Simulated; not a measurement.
# K2Zn2Sb2, PBE: a self-consistent calculation at fixed positions

Program: an electronic-structure code (development build), plane waves with its own PAW datasets. The cell is strained, with displaced atoms. It was generated, and needn't be a real material.

## Input

Lengths are in Å, energies in eV and positions fractional. Keys for the starting density, mixing and convergence are left out.

```yaml
crystal:
  lattice:
    - [4.547814, -0.002903, -0.039646]
    - [-2.276421, 3.930813, -0.005951]
    - [-0.091692, -0.068831, 10.606241]
  atoms:
    - { symbol: K, position: [0.946384, 0.962533, 0.992176] }
    - { symbol: K, position: [0.008265, 0.021296, 0.493494] }
    - { symbol: Zn, position: [0.320488, 0.664485, 0.740242] }
    - { symbol: Zn, position: [0.672996, 0.292612, 0.236932] }
    - { symbol: Sb, position: [0.340021, 0.616249, 0.263157] }
    - { symbol: Sb, position: [0.680467, 0.368307, 0.755021] }
kpoints:
  mp_grid: { grid: [5, 5, 2], shift: [0.0, 0.5, 0.0] }
magnetization:
  spin_polarized: false
scf:
  occupations: { method: methfessel_paxton, width: 0.0166 }
  lower_state_search: "off"
hamiltonian:
  pseudopotentials: { kind: paw }
  xc: pbe
basis:
  ecutwfc: 420
```

## Result

- Free energy: -22684.9076 eV per cell, -3780.8179 eV per atom (its zero depends on the PAW datasets)
- Energy extrapolated to zero smearing: -22684.9076 eV per cell
- Valence electrons: 72
- k-points at the start of the run: 26
- Spin: not polarised

Electrons near each atom are the smooth valence density's integral over a sphere (radii in Å: K 1.40, Zn 1.40, Sb 1.40). The spheres may overlap, only waves up to 11 Å⁻¹ are summed, and the values aren't ionic charges.

| Atom | Electrons |
|---|---|
| K 1 | 7.83 |
| K 2 | 7.84 |
| Zn 3 | 11.23 |
| Zn 4 | 11.21 |
| Sb 5 | 13.22 |
| Sb 6 | 13.23 |

Long-wave Fourier components of the smooth valence density, as the integral over the cell of the density times exp(-iG·r), in electrons:

| h k l | d, Å | Re | Im |
|---|---|---|---|
| 0 0 1 | 10.604 | -0.50 | 0.12 |
| 0 0 2 | 5.302 | -31.3 | 1.11 |
| 1 -1 0 | 3.938 | -5.92 | 3.21 |
| 1 0 0 | 3.933 | -6.97 | 2.23 |
| 0 1 0 | 3.929 | -10.7 | -1.14 |
| 1 0 -1 | 3.714 | 1.66 | 2.97 |
| 1 -1 -1 | 3.702 | -6.11 | -1.42 |
| 0 1 -1 | 3.700 | 2.81 | 1.70 |
| 1 -1 1 | 3.682 | 5.59 | -2.65 |
| 0 1 1 | 3.669 | -2.05 | -1.44 |
| 1 0 1 | 3.662 | -1.80 | 5.97 |
| 0 0 3 | 3.535 | 0.92 | -0.24 |
| 1 0 -2 | 3.192 | 26.0 | 0.05 |
| 0 1 -2 | 3.177 | 31.2 | 1.81 |

This state isn't known to be the ground state.
